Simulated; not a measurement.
# CH4, a composed functional: a self-consistent calculation at fixed positions

Program: an electronic-structure code (development build), plane waves with its own PAW datasets. The system is an isolated atom, molecule or cluster in a periodic box.

## Input

Lengths are in Å, energies in eV and positions fractional. Keys for the starting density, mixing and convergence are left out.

```yaml
crystal:
  lattice:
    - [10.152744, 0.0, 0.0]
    - [0.0, 10.310615, 0.0]
    - [0.0, 0.0, 10.085095]
  atoms:
    - { symbol: C, position: [0.476146303, 0.503951056, 0.516496566] }
    - { symbol: H, position: [0.422198583, 0.584265902, 0.574969366] }
    - { symbol: H, position: [0.45652059, 0.505803725, 0.425030634] }
    - { symbol: H, position: [0.577801417, 0.509945782, 0.544638938] }
    - { symbol: H, position: [0.445612462, 0.415734098, 0.574256992] }
kpoints:
  mp_grid: { grid: [1, 1, 1], shift: [0.0, 0.0, 0.0] }
magnetization:
  spin_polarized: false
scf:
  occupations: { method: fixed }
  lower_state_search: "off"
hamiltonian:
  pseudopotentials: { kind: paw }
  xc: { exchange: r2scan, correlation: pbe }
basis:
  ecutwfc: 500
```

## Result

- Free energy: -316.5882 eV per cell, -63.3176 eV per atom (its zero depends on the PAW datasets)
- Valence electrons: 8
- k-points at the start of the run: 1
- Spin: not polarised

Electrons near each atom are the smooth valence density's integral over a sphere (radii in Å: C 1.06, H 0.66). The spheres may overlap, only waves up to 11 Å⁻¹ are summed, and the values aren't ionic charges.

| Atom | Electrons |
|---|---|
| C 1 | 4.70 |
| H 2 | 0.81 |
| H 3 | 1.08 |
| H 4 | 0.90 |
| H 5 | 0.84 |

Long-wave Fourier components of the smooth valence density, as its integral over the cell times exp(-iG·r), in electrons:

| h k l | d, Å | Re | Im |
|---|---|---|---|
| 0 1 0 | 10.311 | -7.42 | 0.19 |
| 1 0 0 | 10.153 | -7.32 | -1.15 |
| 0 0 1 | 10.085 | -7.33 | 1.09 |
| 1 1 0 | 7.234 | 6.85 | 0.86 |
| 1 -1 0 | 7.234 | 6.75 | 1.17 |
| 0 1 1 | 7.210 | 6.78 | -1.12 |
| 0 1 -1 | 7.210 | 6.82 | 0.76 |
| 1 0 1 | 7.155 | 6.88 | 0.06 |
| 1 0 -1 | 7.155 | 6.55 | 1.98 |
| 1 1 1 | 5.878 | -6.40 | 0.09 |
| 1 1 -1 | 5.878 | -6.17 | -1.60 |
| 1 -1 1 | 5.878 | -6.33 | -0.23 |
| 1 -1 -1 | 5.878 | -6.07 | -1.85 |
| 0 2 0 | 5.155 | 5.93 | -0.34 |

This state isn't known to be the ground state.
